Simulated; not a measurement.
# HCl, revPBE: a self-consistent calculation at fixed positions

Program: an electronic-structure code (development build), plane waves with its own PAW datasets. The cell is a known structure type with other elements put in, then strained and with its atoms displaced. It was generated, and needn't be a real material.

## Input

Lengths are in Å, energies in eV and positions fractional. Keys for the starting density, mixing and convergence are left out.

```yaml
crystal:
  lattice:
    - [0.00645, 2.56962, 2.619133]
    - [2.57886, 0.045933, 2.57965]
    - [2.546876, 2.498154, 0.077917]
  atoms:
    - { symbol: H, position: [0.966492, 0.9711, 0.025468] }
    - { symbol: Cl, position: [0.489498, 0.491719, 0.508361] }
kpoints:
  mp_grid: { grid: [6, 6, 6], shift: [0.0, 0.5, 0.5] }
magnetization:
  spin_polarized: false
scf:
  occupations: { method: fermi_dirac }
  lower_state_search: "off"
hamiltonian:
  pseudopotentials: { kind: paw }
  xc: revpbe
basis:
  ecutwfc: 420
```

## Result

- Free energy: -1096.1830 eV per cell, -548.0915 eV per atom (its zero depends on the PAW datasets)
- Energy extrapolated to zero smearing: -1096.1770 eV per cell
- Valence electrons: 8
- k-points at the start of the run: 108
- Spin: not polarised

Electrons near each atom are the smooth valence density's integral over a sphere (radii in Å: H 0.66, Cl 1.28). The spheres may overlap, only waves up to 11 Å⁻¹ are summed, and the values aren't ionic charges.

| Atom | Electrons |
|---|---|
| H 1 | 0.32 |
| Cl 2 | 5.98 |

Long-wave Fourier components of the smooth valence density, as its integral over the cell times exp(-iG·r), in electrons:

| h k l | d, Å | Re | Im |
|---|---|---|---|
| 1 1 1 | 2.986 | -3.00 | -0.11 |
| 1 0 0 | 2.977 | -2.98 | -0.12 |
| 0 1 0 | 2.915 | -2.89 | -0.08 |
| 0 0 1 | 2.866 | -2.81 | 0.09 |
| 0 1 1 | 2.559 | 2.97 | 0.01 |
| 1 1 0 | 2.558 | 2.92 | 0.46 |
| 1 0 1 | 2.509 | 2.86 | 0.05 |
| 2 1 1 | 1.834 | 1.12 | 0.22 |
| 1 2 1 | 1.823 | 1.10 | 0.19 |
| 1 -1 0 | 1.801 | 1.07 | 0.02 |
| 1 0 -1 | 1.796 | 1.03 | 0.18 |
| 1 1 2 | 1.782 | 1.02 | 0.03 |
| 0 1 -1 | 1.751 | 0.93 | 0.14 |
| 2 2 1 | 1.565 | -0.27 | 0.00 |

This state isn't known to be the ground state.
